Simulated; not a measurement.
# Rh8Pb4Bi4, r2SCAN: a self-consistent calculation at fixed positions

Program: an electronic-structure code (development build), plane waves with its own PAW datasets. The cell is a known structure type with other elements put in, then strained and with its atoms displaced. It was generated, and needn't be a real material.

## Input

Lengths are in Å, energies in eV and positions fractional. Keys for the starting density, mixing and convergence are left out.

```yaml
crystal:
  lattice:
    - [3.50046, 4.190496, -0.022294]
    - [3.471205, -4.166401, 0.010192]
    - [0.017832, 0.039424, -10.511356]
  atoms:
    - { symbol: Rh, position: [0.073051, 0.078542, 0.730025] }
    - { symbol: Rh, position: [0.918788, 0.92653, 0.229327] }
    - { symbol: Rh, position: [0.687182, 0.667567, 0.73748] }
    - { symbol: Rh, position: [0.317585, 0.327109, 0.243459] }
    - { symbol: Rh, position: [0.369958, 0.850003, 0.557389] }
    - { symbol: Rh, position: [0.634873, 0.145759, 0.061235] }
    - { symbol: Rh, position: [0.134332, 0.628047, 0.067397] }
    - { symbol: Rh, position: [0.855479, 0.361887, 0.562077] }
    - { symbol: Pb, position: [0.138505, 0.123269, 0.99904] }
    - { symbol: Pb, position: [0.878365, 0.874354, 0.500271] }
    - { symbol: Pb, position: [0.640023, 0.646755, 0.011019] }
    - { symbol: Pb, position: [0.353123, 0.357625, 0.512567] }
    - { symbol: Bi, position: [0.387741, 0.852191, 0.291222] }
    - { symbol: Bi, position: [0.60348, 0.152936, 0.791642] }
    - { symbol: Bi, position: [0.156448, 0.60727, 0.791037] }
    - { symbol: Bi, position: [0.847767, 0.393761, 0.289584] }
kpoints:
  mp_grid: { grid: [4, 4, 2], shift: [0.0, 0.5, 0.0] }
magnetization:
  spin_polarized: false
scf:
  occupations: { method: fermi_dirac }
  lower_state_search: "off"
hamiltonian:
  pseudopotentials: { kind: paw }
  xc: r2scan
basis:
  ecutwfc: 500
```

## Result

- Free energy: -148650.1166 eV per cell, -9290.6323 eV per atom (its zero depends on the PAW datasets)
- Energy extrapolated to zero smearing: -148649.9315 eV per cell
- Valence electrons: 252
- k-points at the start of the run: 16
- Spin: not polarised

Electrons near each atom are the smooth valence density's integral over a sphere (radii in Å: Rh 1.40, Pb 1.40, Bi 1.40). The spheres may overlap, only waves up to 11 Å⁻¹ are summed, and the values aren't ionic charges.

| Atom | Electrons |
|---|---|
| Rh 1 | 16.40 |
| Rh 2 | 16.42 |
| Rh 3 | 16.39 |
| Rh 4 | 16.40 |
| Rh 5 | 16.35 |
| Rh 6 | 16.35 |
| Rh 7 | 16.35 |
| Rh 8 | 16.36 |
| Pb 9 | 12.19 |
| Pb 10 | 12.20 |
| Pb 11 | 12.15 |
| Pb 12 | 12.17 |
| Bi 13 | 12.95 |
| Bi 14 | 12.94 |
| Bi 15 | 12.93 |
| Bi 16 | 12.96 |

Long-wave Fourier components of the smooth valence density, as its integral over the cell times exp(-iG·r), in electrons:

| h k l | d, Å | Re | Im |
|---|---|---|---|
| 0 0 1 | 10.511 | -0.73 | -0.71 |
| 1 0 0 | 5.372 | 9.56 | -0.07 |
| 0 1 0 | 5.335 | 7.22 | -0.89 |
| 0 0 2 | 5.255 | -12.7 | -31.5 |
| 1 0 1 | 4.798 | -8.34 | -0.54 |
| 1 0 -1 | 4.769 | 7.89 | 0.09 |
| 0 1 -1 | 4.762 | 6.70 | -0.51 |
| 0 1 1 | 4.753 | -6.10 | -1.70 |
| 1 -1 0 | 4.178 | -0.77 | -0.16 |
| 1 -1 1 | 3.893 | 1.17 | -0.53 |
| 1 -1 -1 | 3.873 | -1.72 | -2.70 |
| 1 0 2 | 3.771 | -6.45 | -5.47 |
| 0 1 -2 | 3.748 | -5.42 | 2.86 |
| 1 0 -2 | 3.743 | -10.0 | 4.78 |

This state isn't known to be the ground state.
